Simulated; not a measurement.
# SrPb3CsEuCl3, r2SCAN: a self-consistent calculation at fixed positions

Program: an electronic-structure code (development build), plane waves with its own PAW datasets. The cell is a stack of two films. It was generated, and needn't be a real material.

## Input

Lengths are in Å, energies in eV and positions fractional. Keys for the starting density, mixing and convergence are left out.

```yaml
crystal:
  lattice:
    - [5.262659, 0.014332, 0.002205]
    - [-0.014252, -5.190623, -0.104851]
    - [0.004742, 0.226788, 11.138493]
  atoms:
    - { symbol: Sr, position: [0.651698, 0.674133, 0.287994] }
    - { symbol: Pb, position: [0.631788, 0.194297, 0.080679] }
    - { symbol: Pb, position: [0.15148, 0.166989, 0.289797] }
    - { symbol: Pb, position: [0.129524, 0.69655, 0.092131] }
    - { symbol: Cs, position: [0.81352, 0.076881, 0.828065] }
    - { symbol: Eu, position: [0.335756, 0.560692, 0.551826] }
    - { symbol: Cl, position: [0.322922, 0.594915, 0.818376] }
    - { symbol: Cl, position: [0.305731, 0.034094, 0.560222] }
    - { symbol: Cl, position: [0.823569, 0.571314, 0.54685] }
kpoints:
  mp_grid: { grid: [4, 4, 2], shift: [0.0, 0.5, 0.0] }
magnetization:
  spin_polarized: false
scf:
  occupations: { method: fermi_dirac, width: 0.0243 }
  lower_state_search: standard
hamiltonian:
  pseudopotentials: { kind: paw }
  xc: r2scan
basis:
  ecutwfc: 500
```

## Result

- Free energy: -57037.6197 eV per cell, -6337.5133 eV per atom (its zero depends on the PAW datasets)
- Energy extrapolated to zero smearing: -57037.6079 eV per cell
- Valence electrons: 99
- k-points at the start of the run: 16
- Spin: not polarised

Electrons near each atom are the smooth valence density's integral over a sphere (radii in Å: Sr 1.40, Pb 1.40, Cs 1.40, Eu 1.40, Cl 1.28). The spheres may overlap, only waves up to 11 Å⁻¹ are summed, and the values aren't ionic charges.

| Atom | Electrons |
|---|---|
| Sr 1 | 8.03 |
| Pb 2 | 12.04 |
| Pb 3 | 12.02 |
| Pb 4 | 11.97 |
| Cs 5 | 6.71 |
| Eu 6 | 14.88 |
| Cl 7 | 6.20 |
| Cl 8 | 6.34 |
| Cl 9 | 6.33 |

Long-wave Fourier components of the smooth valence density, as its integral over the cell times exp(-iG·r), in electrons:

| h k l | d, Å | Re | Im |
|---|---|---|---|
| 0 0 1 | 11.132 | -3.85 | -12.8 |
| 0 0 2 | 5.566 | 6.54 | -17.2 |
| 1 0 0 | 5.263 | -4.23 | -14.5 |
| 0 1 0 | 5.187 | -9.15 | 3.51 |
| 0 1 -1 | 4.777 | 16.1 | -0.16 |
| 1 0 1 | 4.759 | 5.47 | 7.28 |
| 1 0 -1 | 4.756 | 4.30 | 17.4 |
| 0 1 1 | 4.631 | 6.39 | -9.97 |
| 0 1 -2 | 3.874 | -14.7 | -1.88 |
| 1 0 2 | 3.825 | -12.0 | 0.32 |
| 1 0 -2 | 3.823 | -0.57 | -7.69 |
| 0 1 2 | 3.720 | -4.52 | 12.0 |
| 0 0 3 | 3.711 | -10.8 | 8.27 |
| 1 -1 0 | 3.704 | -1.85 | 5.46 |

This state isn't known to be the ground state.
